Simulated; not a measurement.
# Au2InNd, PBE: a self-consistent calculation at fixed positions

Program: an electronic-structure code (development build), plane waves with its own PAW datasets. The cell is a slab in vacuum. It was generated, and needn't be a real material.

## Input

Lengths are in Å, energies in eV and positions fractional. Keys for the starting density, mixing and convergence are left out.

```yaml
crystal:
  lattice:
    - [4.958162, 0.0, 0.0]
    - [2.476999, -4.291022, 0.0]
    - [0.0, 0.0, 20.63387423]
  atoms:
    - { symbol: Au, position: [0.512219, 0.44257, 0.52355198] }
    - { symbol: Au, position: [0.825894, 0.774744, 0.41194397] }
    - { symbol: In, position: [0.155215, 0.118767, 0.47567521] }
    - { symbol: Nd, position: [0.733103, 0.825434, 0.58805603] }
kpoints:
  mp_grid: { grid: [4, 4, 1], shift: [0.0, 0.0, 0.0] }
magnetization:
  spin_polarized: false
scf:
  occupations: { method: cold, width: 0.0319 }
  lower_state_search: "off"
hamiltonian:
  pseudopotentials: { kind: paw }
  xc: pbe
efield:
  axis: 3
  dipole_correction: true
basis:
  ecutwfc: 420
```

## Result

- Free energy: -39224.4843 eV per cell, -9806.1211 eV per atom (its zero depends on the PAW datasets)
- Energy extrapolated to zero smearing: -39224.4812 eV per cell
- Valence electrons: 65
- k-points at the start of the run: 10
- Spin: not polarised

Electrons near each atom are the smooth valence density's integral over a sphere (radii in Å: Au 1.40, In 1.40, Nd 1.40). The spheres may overlap, only waves up to 11 Å⁻¹ are summed, and the values aren't ionic charges.

| Atom | Electrons |
|---|---|
| Au 1 | 17.79 |
| Au 2 | 17.63 |
| In 3 | 11.30 |
| Nd 4 | 11.46 |

Long-wave Fourier components of the smooth valence density, as the integral over the cell of the density times exp(-iG·r), in electrons:

| h k l | d, Å | Re | Im |
|---|---|---|---|
| 0 0 1 | 20.634 | -58.9 | -1.91 |
| 0 0 2 | 10.317 | 43.1 | 3.17 |
| 0 0 3 | 6.878 | -23.4 | -3.10 |
| 0 0 4 | 5.159 | 6.18 | 1.40 |
| 1 0 0 | 4.294 | -3.65 | 15.5 |
| 1 1 0 | 4.292 | -7.61 | 6.70 |
| 0 1 0 | 4.291 | -0.43 | 11.0 |
| 1 0 1 | 4.204 | 5.21 | -19.1 |
| 1 0 -1 | 4.204 | 3.52 | -5.09 |
| 1 1 1 | 4.202 | 5.53 | -0.74 |
| 1 1 -1 | 4.202 | 3.81 | -9.11 |
| 0 1 1 | 4.201 | 4.57 | -9.80 |
| 0 1 -1 | 4.201 | -1.98 | -5.49 |
| 0 0 5 | 4.127 | 4.42 | 1.46 |

This state isn't known to be the ground state. Spin polarisation was switched off, and a magnetic state may lie much lower.
